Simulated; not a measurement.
# SrMg2P2, PBEsol: a self-consistent calculation at fixed positions

Program: an electronic-structure code (development build), plane waves with its own PAW datasets. The cell is a known structure type with other elements put in, at an estimated volume. It was generated, and needn't be a real material.

## Input

Lengths are in Å, energies in eV and positions fractional. Keys for the starting density, mixing and convergence are left out.

```yaml
crystal:
  lattice:
    - [2.169359, 3.757441, 0.0]
    - [-2.169359, 3.757441, 0.0]
    - [0.0, 0.0, 7.127895]
  atoms:
    - { symbol: Sr, position: [0.0, 0.0, 0.0] }
    - { symbol: Mg, position: [0.3333, 0.3334, 0.6342] }
    - { symbol: Mg, position: [0.6667, 0.6666, 0.3658] }
    - { symbol: P, position: [0.3333, 0.3334, 0.2507] }
    - { symbol: P, position: [0.6667, 0.6666, 0.7493] }
kpoints:
  mp_grid: { grid: [5, 5, 3], shift: [0.0, 0.0, 0.0] }
magnetization:
  spin_polarized: false
scf:
  occupations: { method: fermi_dirac }
  lower_state_search: "off"
hamiltonian:
  pseudopotentials: { kind: paw }
  xc: pbesol
basis:
  ecutwfc: 420
```

## Result

- Free energy: -8801.2141 eV per cell, -1760.2428 eV per atom (its zero depends on the PAW datasets)
- Energy extrapolated to zero smearing: -8801.2141 eV per cell
- Valence electrons: 40
- k-points at the start of the run: 24
- Spin: not polarised

Electrons near each atom are the smooth valence density's integral over a sphere (radii in Å: Sr 1.40, Mg 1.40, P 1.39). The spheres may overlap, only waves up to 11 Å⁻¹ are summed, and the values aren't ionic charges.

| Atom | Electrons |
|---|---|
| Sr 1 | 8.08 |
| Mg 2 | 8.98 |
| Mg 3 | 8.98 |
| P 4 | 4.52 |
| P 5 | 4.52 |

Long-wave Fourier components of the smooth valence density, as its integral over the cell times exp(-iG·r), in electrons:

| h k l | d, Å | Re | Im |
|---|---|---|---|
| 0 0 1 | 7.128 | -3.82 | 0.00 |
| 1 0 0 | 3.757 | -4.67 | 0.00 |
| 1 1 0 | 3.757 | -4.67 | 0.00 |
| 0 1 0 | 3.757 | -4.68 | 0.00 |
| 0 0 2 | 3.564 | -1.29 | 0.00 |
| 1 0 1 | 3.324 | 15.7 | 0.00 |
| 1 0 -1 | 3.324 | 4.51 | 0.00 |
| 1 1 1 | 3.324 | 4.51 | 0.00 |
| 1 1 -1 | 3.324 | 15.7 | 0.00 |
| 0 1 1 | 3.324 | 15.7 | 0.00 |
| 0 1 -1 | 3.324 | 4.52 | 0.00 |
| 1 0 2 | 2.586 | -5.60 | 0.00 |
| 1 0 -2 | 2.586 | 17.1 | 0.00 |
| 1 1 2 | 2.586 | 17.1 | 0.00 |

This state isn't known to be the ground state.
